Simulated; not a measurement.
# CeC2, a composed functional: a self-consistent calculation at fixed positions

Program: an electronic-structure code (development build), plane waves with its own PAW datasets. The cell is strained, with displaced atoms. It was generated, and needn't be a real material.

## Input

Lengths are in Å, energies in eV and positions fractional. Keys for the starting density, mixing and convergence are left out.

```yaml
crystal:
  lattice:
    - [0.126142, 3.834216, 0.161829]
    - [3.875691, 0.126142, -0.06425]
    - [2.054613, 1.844932, -3.247276]
  atoms:
    - { symbol: Ce, position: [0.002045, 0.986516, 0.007381] }
    - { symbol: C, position: [0.414072, 0.408336, 0.172007] }
    - { symbol: C, position: [0.610648, 0.611474, 0.785279] }
kpoints:
  mp_grid: { grid: [5, 6, 6], shift: [0.5, 0.5, 0.0] }
magnetization:
  spin_polarized: false
scf:
  occupations: { method: fermi_dirac }
  lower_state_search: standard
hamiltonian:
  pseudopotentials: { kind: paw }
  xc: { exchange: r2scan, correlation: pbe }
basis:
  ecutwfc: 500
```

## Result

- Free energy: -7093.1517 eV per cell, -2364.3839 eV per atom (its zero depends on the PAW datasets)
- Energy extrapolated to zero smearing: -7093.0745 eV per cell
- Valence electrons: 20
- k-points at the start of the run: 90
- Spin: not polarised

Electrons near each atom are the smooth valence density's integral over a sphere (radii in Å: Ce 1.40, C 1.06). The spheres may overlap, only waves up to 11 Å⁻¹ are summed, and the values aren't ionic charges.

| Atom | Electrons |
|---|---|
| Ce 1 | 9.23 |
| C 2 | 4.26 |
| C 3 | 4.27 |

Long-wave Fourier components of the smooth valence density, as its integral over the cell times exp(-iG·r), in electrons:

| h k l | d, Å | Re | Im |
|---|---|---|---|
| 1 0 0 | 3.430 | 1.18 | 0.27 |
| 0 1 1 | 3.388 | 0.98 | -0.11 |
| 0 0 1 | 3.286 | 6.73 | -0.04 |
| 0 1 0 | 3.280 | 1.03 | 0.70 |
| 1 0 1 | 3.186 | 0.80 | -0.53 |
| 1 1 1 | 2.814 | 8.59 | 0.08 |
| 1 -1 0 | 2.630 | 7.57 | -0.40 |
| 1 1 0 | 2.176 | 2.94 | 0.03 |
| 1 -1 -1 | 2.142 | 2.93 | -0.25 |
| 1 1 2 | 2.101 | 2.89 | 0.10 |
| 1 -1 1 | 1.974 | 2.18 | -0.10 |
| 1 0 -1 | 1.974 | 1.96 | -0.09 |
| 0 1 2 | 1.937 | 1.71 | 0.09 |
| 0 2 1 | 1.934 | 3.48 | 0.17 |

This state isn't known to be the ground state.
